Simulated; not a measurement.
# RbF6Mo, PBEsol: a self-consistent calculation at fixed positions

Program: an electronic-structure code (development build), plane waves with its own PAW datasets. The cell is a known structure type with other elements put in, then strained and with its atoms displaced. It was generated, and needn't be a real material.

## Input

Lengths are in Å, energies in eV and positions fractional. Keys for the starting density, mixing and convergence are left out.

```yaml
crystal:
  lattice:
    - [4.118261, 2.286821, 2.790546]
    - [-4.023668, 2.145348, 2.771878]
    - [-0.075223, -4.402421, 2.756383]
  atoms:
    - { symbol: Rb, position: [0.017631, 0.008606, 0.991968] }
    - { symbol: F, position: [0.242341, 0.607317, 0.316426] }
    - { symbol: F, position: [0.323513, 0.212713, 0.576244] }
    - { symbol: F, position: [0.567842, 0.299214, 0.220382] }
    - { symbol: F, position: [0.782996, 0.423602, 0.694418] }
    - { symbol: F, position: [0.70519, 0.819146, 0.430166] }
    - { symbol: F, position: [0.421945, 0.693082, 0.79677] }
    - { symbol: Mo, position: [0.495546, 0.515421, 0.50911] }
kpoints:
  mp_grid: { grid: [4, 4, 4], shift: [0.0, 0.0, 0.0] }
magnetization:
  spin_polarized: false
scf:
  occupations: { method: fermi_dirac }
  lower_state_search: "off"
hamiltonian:
  pseudopotentials: { kind: paw }
  xc: pbesol
basis:
  ecutwfc: 420
```

## Result

- Free energy: -12921.2544 eV per cell, -1615.1568 eV per atom (its zero depends on the PAW datasets)
- Energy extrapolated to zero smearing: -12921.1252 eV per cell
- Valence electrons: 65
- k-points at the start of the run: 36
- Spin: not polarised

Electrons near each atom are the smooth valence density's integral over a sphere (radii in Å: Rb 1.40, F 0.96, Mo 1.40). The spheres may overlap, only waves up to 11 Å⁻¹ are summed, and the values aren't ionic charges.

| Atom | Electrons |
|---|---|
| Rb 1 | 7.42 |
| F 2 | 6.77 |
| F 3 | 6.75 |
| F 4 | 6.69 |
| F 5 | 6.71 |
| F 6 | 6.69 |
| F 7 | 6.73 |
| Mo 8 | 14.10 |

Long-wave Fourier components of the smooth valence density, as its integral over the cell times exp(-iG·r), in electrons:

| h k l | d, Å | Re | Im |
|---|---|---|---|
| 1 0 0 | 5.397 | -19.1 | -1.00 |
| 0 1 0 | 5.276 | -15.0 | 1.17 |
| 0 0 1 | 5.160 | -17.6 | 1.16 |
| 1 -1 0 | 4.069 | 14.9 | 0.73 |
| 1 0 -1 | 3.937 | 16.3 | -1.28 |
| 0 1 -1 | 3.820 | 13.6 | 0.71 |
| 0 1 1 | 3.570 | 12.9 | -2.50 |
| 1 0 1 | 3.551 | 13.5 | -0.26 |
| 1 1 0 | 3.533 | 15.3 | 0.39 |
| 1 -1 -1 | 3.235 | -8.94 | -1.89 |
| 1 -1 1 | 3.156 | -8.30 | -0.23 |
| 1 1 -1 | 3.081 | -10.0 | -1.61 |
| 1 1 1 | 2.773 | 21.6 | -2.93 |
| 2 0 0 | 2.698 | -0.80 | 2.93 |

This state isn't known to be the ground state.
